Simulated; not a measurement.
# Tm2B4Co6, r2SCAN: a self-consistent calculation at fixed positions

Program: an electronic-structure code (development build), plane waves with its own PAW datasets. The cell matches entry 1510625 of the Crystallography Open Database, at 1.016 times its volume per atom.

## Input

Lengths are in Å, energies in eV and positions fractional. Keys for the starting density, mixing and convergence are left out.

```yaml
crystal:
  lattice:
    - [5.01707717, 0.0, 3.03477379]
    - [-2.50853859, 4.34491348, 0.0]
    - [5.01707717, 0.0, -3.03477379]
  atoms:
    - { symbol: Tm, position: [0.0, 0.0, 0.0], spin: 2.0 }
    - { symbol: Tm, position: [0.5, 0.0, 0.5], spin: 2.0 }
    - { symbol: B, position: [0.16665, 0.6667, 0.16665] }
    - { symbol: B, position: [0.66665, 0.6667, 0.66665] }
    - { symbol: B, position: [0.3333, 0.3333, 0.3333] }
    - { symbol: B, position: [0.8333, 0.3333, 0.8333] }
    - { symbol: Co, position: [0.0, 0.0, 0.5], spin: 3.0 }
    - { symbol: Co, position: [0.5, 0.0, 0.0], spin: 3.0 }
    - { symbol: Co, position: [0.0, 0.5, 0.5], spin: 3.0 }
    - { symbol: Co, position: [0.5, 0.5, 0.0], spin: 3.0 }
    - { symbol: Co, position: [0.25, 0.5, 0.75], spin: 3.0 }
    - { symbol: Co, position: [0.75, 0.5, 0.25], spin: 3.0 }
kpoints:
  mp_grid: { grid: [4, 4, 4], shift: [0.5, 0.0, 0.5] }
magnetization:
  spin_polarized: true
scf:
  occupations: { method: fermi_dirac, width: 0.04 }
hamiltonian:
  pseudopotentials: { kind: paw }
  xc: r2scan
basis:
  ecutwfc: 500
```

## Result

- Free energy: -57265.6674 eV per cell, -4772.1389 eV per atom (its zero depends on the PAW datasets)
- Energy extrapolated to zero smearing: -57265.6511 eV per cell
- Valence electrons: 160
- k-points at the start of the run: 32 (the crystal's symmetry wasn't imposed)
- Spin: collinear
- Total spin moment of the cell: about 6.2 μB

Electrons near each atom are the smooth valence density's integral over a sphere (radii in Å: Tm 1.40, B 1.15, Co 1.39). The spheres may overlap, only waves up to 11 Å⁻¹ are summed, and the values aren't ionic charges. The spin moments are the program's own, from other spheres that don't overlap.

| Atom | Electrons | Spin moment, μB |
|---|---|---|
| Tm 1 | 20.82 | 1.73 |
| Tm 2 | 20.82 | 1.73 |
| B 3 | 2.96 | -0.02 |
| B 4 | 2.96 | -0.02 |
| B 5 | 2.96 | -0.02 |
| B 6 | 2.96 | -0.02 |
| Co 7 | 17.31 | 0.52 |
| Co 8 | 17.31 | 0.51 |
| Co 9 | 17.31 | 0.52 |
| Co 10 | 17.31 | 0.51 |
| Co 11 | 17.31 | 0.55 |
| Co 12 | 17.31 | 0.55 |

Long-wave Fourier components of the smooth valence density, as its integral over the cell times exp(-iG·r), in electrons:

| h k l | d, Å | Re | Im |
|---|---|---|---|
| 1 -1 1 | 4.345 | 3.97 | 0.00 |
| 1 0 1 | 4.345 | 3.97 | 0.00 |
| 0 1 0 | 4.345 | 3.97 | 0.00 |
| 1 0 -1 | 3.035 | -39.2 | 0.00 |
| 2 -1 2 | 2.509 | 8.72 | 0.00 |
| 1 -2 1 | 2.509 | 8.70 | 0.00 |
| 1 1 1 | 2.509 | 8.72 | 0.00 |
| 0 1 -2 | 2.488 | 48.3 | 0.00 |
| 2 -1 0 | 2.488 | 48.3 | 0.00 |
| 0 0 2 | 2.488 | 48.3 | 0.00 |
| 2 0 0 | 2.488 | 48.3 | 0.00 |
| 1 1 -1 | 2.488 | 48.3 | 0.00 |
| 1 -1 -1 | 2.488 | 48.3 | 0.00 |
| 2 -2 2 | 2.172 | 84.6 | 0.00 |

A later search on this cell and these settings reached a state 5.6 meV per atom lower, so the state above isn't the ground state. An open f shell has many self-consistent states, and a run often ends in a higher one.
